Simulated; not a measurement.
# Nb2MnRb3O9, LDA: a self-consistent calculation at fixed positions

Program: an electronic-structure code (development build), plane waves with its own PAW datasets. The cell is a known structure type with other elements put in, at an estimated volume. It was generated, and needn't be a real material.

## Input

Lengths are in Å, energies in eV and positions fractional. Keys for the starting density, mixing and convergence are left out.

```yaml
crystal:
  lattice:
    - [3.016372, 5.224496, 0.0]
    - [-3.016361, 5.224496, 0.0]
    - [0.0, 0.0, 7.414363]
  atoms:
    - { symbol: Nb, position: [0.3333, 0.3334, 0.174] }
    - { symbol: Nb, position: [0.6667, 0.6666, 0.826] }
    - { symbol: Mn, position: [0.0, 0.0, 0.5] }
    - { symbol: Rb, position: [0.0, 0.0, 0.0] }
    - { symbol: Rb, position: [0.3333, 0.3334, 0.6659] }
    - { symbol: Rb, position: [0.6667, 0.6666, 0.3341] }
    - { symbol: O, position: [0.5, 0.5, 0.0] }
    - { symbol: O, position: [0.0, 0.5, 0.0] }
    - { symbol: O, position: [0.5, 0.0, 0.0] }
    - { symbol: O, position: [0.1732, 0.1732, 0.3216] }
    - { symbol: O, position: [0.6536, 0.1732, 0.3216] }
    - { symbol: O, position: [0.1732, 0.6536, 0.3216] }
    - { symbol: O, position: [0.3464, 0.8268, 0.6784] }
    - { symbol: O, position: [0.8268, 0.8268, 0.6784] }
    - { symbol: O, position: [0.8268, 0.3464, 0.6784] }
kpoints:
  mp_grid: { grid: [4, 4, 3], shift: [0.0, 0.0, 0.0] }
magnetization:
  spin_polarized: false
scf:
  occupations: { method: fermi_dirac }
  lower_state_search: "off"
hamiltonian:
  pseudopotentials: { kind: paw }
  xc: lda
basis:
  ecutwfc: 420
```

## Result

- Free energy: -27239.2309 eV per cell, -1815.9487 eV per atom (its zero depends on the PAW datasets)
- Energy extrapolated to zero smearing: -27238.9987 eV per cell
- Valence electrons: 122
- k-points at the start of the run: 17
- Spin: not polarised

Electrons near each atom are the smooth valence density's integral over a sphere (radii in Å: Nb 1.40, Mn 1.40, Rb 1.40, O 0.95). The spheres may overlap, only waves up to 11 Å⁻¹ are summed, and the values aren't ionic charges.

| Atom | Electrons |
|---|---|
| Nb 1 | 11.50 |
| Nb 2 | 11.50 |
| Mn 3 | 13.86 |
| Rb 4 | 7.49 |
| Rb 5 | 7.48 |
| Rb 6 | 7.48 |
| O 7 | 5.54 |
| O 8 | 5.54 |
| O 9 | 5.54 |
| O 10 | 5.52 |
| O 11 | 5.52 |
| O 12 | 5.52 |
| O 13 | 5.52 |
| O 14 | 5.52 |
| O 15 | 5.52 |

Long-wave Fourier components of the smooth valence density, as its integral over the cell times exp(-iG·r), in electrons:

| h k l | d, Å | Re | Im |
|---|---|---|---|
| 0 0 1 | 7.414 | -1.18 | 0.00 |
| 1 0 0 | 5.224 | 1.34 | 0.00 |
| 1 1 0 | 5.224 | 1.34 | 0.00 |
| 0 1 0 | 5.224 | 1.32 | 0.00 |
| 1 0 1 | 4.271 | -27.7 | 0.00 |
| 1 0 -1 | 4.271 | -0.32 | 0.00 |
| 1 1 1 | 4.271 | -0.32 | 0.00 |
| 1 1 -1 | 4.271 | -27.7 | 0.00 |
| 0 1 1 | 4.271 | -27.7 | 0.00 |
| 0 1 -1 | 4.271 | -0.32 | 0.00 |
| 0 0 2 | 3.707 | -1.40 | 0.00 |
| 1 0 2 | 3.023 | 4.83 | 0.00 |
| 1 0 -2 | 3.023 | 22.9 | 0.00 |
| 1 1 2 | 3.023 | 22.9 | 0.00 |

This state isn't known to be the ground state.
